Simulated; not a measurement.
# Pt3Sb4, r2SCAN: a self-consistent calculation at fixed positions

Program: an electronic-structure code (development build), plane waves with its own PAW datasets. The cell is a crystal's, with a point defect. It was generated, and needn't be a real material.

## Input

Lengths are in Å, energies in eV and positions fractional. Keys for the starting density, mixing and convergence are left out.

```yaml
crystal:
  lattice:
    - [6.26583, 3.579675, 0.012816]
    - [-2.094538, 3.589943, 0.009521]
    - [0.002187, 0.015859, 5.515928]
  atoms:
    - { symbol: Pt, position: [0.495572, 0.499729, 0.007266] }
    - { symbol: Pt, position: [0.998236, 0.018187, 0.496458] }
    - { symbol: Pt, position: [0.499658, 0.476963, 0.49414] }
    - { symbol: Sb, position: [0.173065, 0.504727, 0.230965] }
    - { symbol: Sb, position: [0.66616, 0.011689, 0.260018] }
    - { symbol: Sb, position: [0.327651, 0.020547, 0.744035] }
    - { symbol: Sb, position: [0.833712, 0.493531, 0.74561] }
kpoints:
  mp_grid: { grid: [3, 4, 3], shift: [0.0, 0.0, 0.0] }
magnetization:
  spin_polarized: false
scf:
  occupations: { method: fermi_dirac }
  lower_state_search: "off"
hamiltonian:
  pseudopotentials: { kind: paw }
  xc: r2scan
basis:
  ecutwfc: 500
```

## Result

- Free energy: -63609.3679 eV per cell, -9087.0526 eV per atom (its zero depends on the PAW datasets)
- Energy extrapolated to zero smearing: -63609.3160 eV per cell
- Valence electrons: 114
- k-points at the start of the run: 19
- Spin: not polarised

Electrons near each atom are the smooth valence density's integral over a sphere (radii in Å: Pt 1.40, Sb 1.40). The spheres may overlap, only waves up to 11 Å⁻¹ are summed, and the values aren't ionic charges.

| Atom | Electrons |
|---|---|
| Pt 1 | 17.15 |
| Pt 2 | 17.03 |
| Pt 3 | 17.20 |
| Sb 4 | 13.05 |
| Sb 5 | 13.11 |
| Sb 6 | 13.08 |
| Sb 7 | 13.02 |

Long-wave Fourier components of the smooth valence density, as its integral over the cell times exp(-iG·r), in electrons:

| h k l | d, Å | Re | Im |
|---|---|---|---|
| 1 0 0 | 7.216 | -16.4 | -0.84 |
| 0 0 1 | 5.516 | -15.5 | -1.51 |
| 1 0 1 | 4.390 | -13.0 | -0.54 |
| 1 0 -1 | 4.375 | -13.0 | -3.90 |
| 0 1 0 | 4.156 | -13.7 | -5.92 |
| 1 -1 0 | 3.616 | 18.0 | -0.75 |
| 2 0 0 | 3.608 | 16.4 | 1.09 |
| 1 1 0 | 3.587 | 18.1 | 1.91 |
| 0 1 1 | 3.327 | -12.7 | 3.83 |
| 0 1 -1 | 3.312 | -14.8 | 2.58 |
| 1 -1 -1 | 3.027 | -41.5 | 1.14 |
| 2 0 1 | 3.024 | -40.9 | -1.68 |
| 1 -1 1 | 3.021 | 20.1 | 1.77 |
| 1 1 1 | 3.015 | 20.3 | -1.88 |

This state isn't known to be the ground state.
